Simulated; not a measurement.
# LuBaS2, PBE: a self-consistent calculation at fixed positions

Program: an electronic-structure code (development build), plane waves with its own PAW datasets. The cell is a known structure type with other elements put in, at an estimated volume. It was generated, and needn't be a real material.

## Input

Lengths are in Å, energies in eV and positions fractional. Keys for the starting density, mixing and convergence are left out.

```yaml
crystal:
  lattice:
    - [3.999276, 0.0, 0.0]
    - [-1.999638, 3.46348, 0.0]
    - [-1.999638, 1.154493, 7.383145]
  atoms:
    - { symbol: Lu, position: [0.5, 0.5, 0.5] }
    - { symbol: Ba, position: [0.0, 0.0, 0.0] }
    - { symbol: S, position: [0.23369, 0.76631, 0.70107] }
    - { symbol: S, position: [0.76631, 0.23369, 0.29893] }
kpoints:
  mp_grid: { grid: [5, 5, 3], shift: [0.5, 0.5, 0.5] }
magnetization:
  spin_polarized: false
scf:
  occupations: { method: fermi_dirac, width: 0.0118 }
  lower_state_search: "off"
hamiltonian:
  pseudopotentials: { kind: paw }
  xc: pbe
basis:
  ecutwfc: 420
```

## Result

- Free energy: -22493.9100 eV per cell, -5623.4775 eV per atom (its zero depends on the PAW datasets)
- Energy extrapolated to zero smearing: -22493.9090 eV per cell
- Valence electrons: 47
- k-points at the start of the run: 24
- Spin: not polarised

Electrons near each atom are the smooth valence density's integral over a sphere (radii in Å: Lu 1.40, Ba 1.40, S 1.32). The spheres may overlap, only waves up to 11 Å⁻¹ are summed, and the values aren't ionic charges.

| Atom | Electrons |
|---|---|
| Lu 1 | 22.82 |
| Ba 2 | 7.43 |
| S 3 | 5.41 |
| S 4 | 5.41 |

Long-wave Fourier components of the smooth valence density, as its integral over the cell times exp(-iG·r), in electrons:

| h k l | d, Å | Re | Im |
|---|---|---|---|
| 0 0 1 | 7.383 | -18.2 | 0.00 |
| 0 0 2 | 3.692 | 17.9 | 0.00 |
| 1 0 0 | 3.422 | -13.5 | 0.00 |
| 1 -1 -1 | 3.422 | -13.5 | 0.00 |
| 0 1 0 | 3.422 | -13.5 | 0.00 |
| 0 1 1 | 3.306 | 16.0 | 0.00 |
| 1 0 -1 | 3.306 | 16.0 | 0.00 |
| 1 -1 0 | 3.306 | 16.0 | 0.00 |
| 0 1 -1 | 2.936 | 25.0 | 0.00 |
| 1 0 1 | 2.936 | 25.0 | 0.00 |
| 1 -1 -2 | 2.936 | 24.9 | 0.00 |
| 0 1 2 | 2.728 | -11.2 | 0.00 |
| 1 0 -2 | 2.728 | -11.2 | 0.00 |
| 1 -1 1 | 2.728 | -11.2 | 0.00 |

This state isn't known to be the ground state.
